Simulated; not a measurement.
# Te4Au2I2, PBE: a self-consistent calculation at fixed positions

Program: an electronic-structure code (development build), plane waves with its own PAW datasets. The cell matches entry 1510184 of the Crystallography Open Database, at 1.022 times its volume per atom.

## Input

Lengths are in Å, energies in eV and positions fractional. Keys for the starting density, mixing and convergence are left out.

```yaml
crystal:
  lattice:
    - [4.085986, 0.0, 0.0]
    - [0.0, 12.671996, 0.0]
    - [0.0, 0.0, 4.77605]
  atoms:
    - { symbol: Te, position: [0.5, 0.08158, 0.19745] }
    - { symbol: Te, position: [0.5, 0.41842, 0.19745] }
    - { symbol: Te, position: [0.5, 0.91842, 0.80255] }
    - { symbol: Te, position: [0.5, 0.58158, 0.80255] }
    - { symbol: Au, position: [0.0, 0.0, 0.5] }
    - { symbol: Au, position: [0.0, 0.5, 0.5] }
    - { symbol: I, position: [0.0, 0.25, 0.73103] }
    - { symbol: I, position: [0.0, 0.75, 0.26897] }
kpoints:
  mp_grid: { grid: [5, 2, 4], shift: [0.0, 0.0, 0.0] }
magnetization:
  spin_polarized: false
scf:
  occupations: { method: fermi_dirac }
  lower_state_search: "off"
hamiltonian:
  pseudopotentials: { kind: paw }
  xc: pbe
basis:
  ecutwfc: 420
```

## Result

- Free energy: -69245.1047 eV per cell, -8655.6381 eV per atom (its zero depends on the PAW datasets)
- Energy extrapolated to zero smearing: -69245.0786 eV per cell
- Valence electrons: 136
- k-points at the start of the run: 18
- Spin: not polarised

Electrons near each atom are the smooth valence density's integral over a sphere (radii in Å: Te 1.40, Au 1.40, I 1.40). The spheres may overlap, only waves up to 11 Å⁻¹ are summed, and the values aren't ionic charges.

| Atom | Electrons |
|---|---|
| Te 1 | 14.02 |
| Te 2 | 14.02 |
| Te 3 | 14.02 |
| Te 4 | 14.02 |
| Au 5 | 17.90 |
| Au 6 | 17.90 |
| I 7 | 15.04 |
| I 8 | 15.04 |

Long-wave Fourier components of the smooth valence density, as its integral over the cell times exp(-iG·r), in electrons:

| h k l | d, Å | Re | Im |
|---|---|---|---|
| 0 2 0 | 6.336 | 32.5 | 0.00 |
| 0 0 1 | 4.776 | -17.9 | 0.00 |
| 0 1 1 | 4.469 | 3.72 | 0.00 |
| 0 1 -1 | 4.469 | -3.72 | 0.00 |
| 1 0 0 | 4.086 | 7.79 | 0.00 |
| 0 2 1 | 3.814 | -17.5 | 0.00 |
| 0 2 -1 | 3.814 | -17.5 | 0.00 |
| 1 2 0 | 3.434 | -18.0 | 0.00 |
| 1 -2 0 | 3.434 | -18.0 | 0.00 |
| 0 4 0 | 3.168 | 27.8 | 0.00 |
| 0 3 1 | 3.164 | -57.9 | 0.00 |
| 0 3 -1 | 3.164 | 57.9 | 0.00 |
| 1 0 1 | 3.105 | -39.1 | 0.00 |
| 1 0 -1 | 3.105 | -39.1 | 0.00 |

This state isn't known to be the ground state.
